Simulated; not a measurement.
# O7Mg2P2, a composed functional: a self-consistent calculation at fixed positions

Program: an electronic-structure code (development build), plane waves with its own PAW datasets. The cell is disordered. It was generated, and needn't be a real material.

## Input

Lengths are in Å, energies in eV and positions fractional. Keys for the starting density, mixing and convergence are left out.

```yaml
crystal:
  lattice:
    - [5.200392, 0.151327, -0.134083]
    - [-0.411688, 4.69027, -0.221689]
    - [-0.489257, -0.196913, 5.390159]
  atoms:
    - { symbol: O, position: [0.517638, 0.003539, 0.570897] }
    - { symbol: O, position: [0.735167, 0.643984, 0.359669] }
    - { symbol: O, position: [0.045126, 0.605363, 0.199914] }
    - { symbol: O, position: [0.694312, 0.846303, 0.890607] }
    - { symbol: O, position: [0.328327, 0.319445, 0.236837] }
    - { symbol: Mg, position: [0.913559, 0.171572, 0.397486] }
    - { symbol: Mg, position: [0.104693, 0.711789, 0.718357] }
    - { symbol: P, position: [0.786821, 0.315588, 0.913208] }
    - { symbol: P, position: [0.410371, 0.86351, 0.168296] }
    - { symbol: O, position: [0.368915, 0.165576, 0.854959] }
    - { symbol: O, position: [0.498665, 0.462425, 0.561476] }
kpoints:
  mp_grid: { grid: [4, 4, 4], shift: [0.0, 0.5, 0.0] }
magnetization:
  spin_polarized: false
scf:
  occupations: { method: fermi_dirac, width: 0.0435 }
  lower_state_search: "off"
hamiltonian:
  pseudopotentials: { kind: paw }
  xc: { exchange: r2scan, correlation: pbe }
basis:
  ecutwfc: 500
```

## Result

- Free energy: -9326.6946 eV per cell, -847.8813 eV per atom (its zero depends on the PAW datasets)
- Energy extrapolated to zero smearing: -9326.6739 eV per cell
- Valence electrons: 72
- k-points at the start of the run: 32
- Spin: not polarised

Electrons near each atom are the smooth valence density's integral over a sphere (radii in Å: O 0.95, Mg 1.40, P 1.39). The spheres may overlap, only waves up to 11 Å⁻¹ are summed, and the values aren't ionic charges.

| Atom | Electrons |
|---|---|
| O 1 | 5.38 |
| O 2 | 5.41 |
| O 3 | 5.46 |
| O 4 | 5.44 |
| O 5 | 5.36 |
| Mg 6 | 8.62 |
| Mg 7 | 8.59 |
| P 8 | 4.01 |
| P 9 | 4.04 |
| O 10 | 5.41 |
| O 11 | 5.32 |

Long-wave Fourier components of the smooth valence density, as its integral over the cell times exp(-iG·r), in electrons:

| h k l | d, Å | Re | Im |
|---|---|---|---|
| 0 0 1 | 5.360 | -7.47 | -0.60 |
| 1 0 0 | 5.157 | -2.38 | 1.57 |
| 0 1 0 | 4.690 | -1.28 | 1.24 |
| 1 0 -1 | 3.966 | -2.08 | 1.59 |
| 0 1 -1 | 3.683 | 7.66 | -3.62 |
| 1 -1 0 | 3.591 | -2.21 | -2.88 |
| 1 0 1 | 3.509 | 2.93 | -9.31 |
| 0 1 1 | 3.394 | -4.48 | 8.99 |
| 1 1 0 | 3.360 | -7.68 | 7.97 |
| 1 1 -1 | 3.043 | -2.51 | 2.12 |
| 1 -1 -1 | 3.014 | -7.67 | 2.54 |
| 1 -1 1 | 2.954 | 5.39 | -8.54 |
| 1 1 1 | 2.685 | -15.0 | 4.12 |
| 0 0 2 | 2.680 | -7.19 | 6.62 |

This state isn't known to be the ground state.
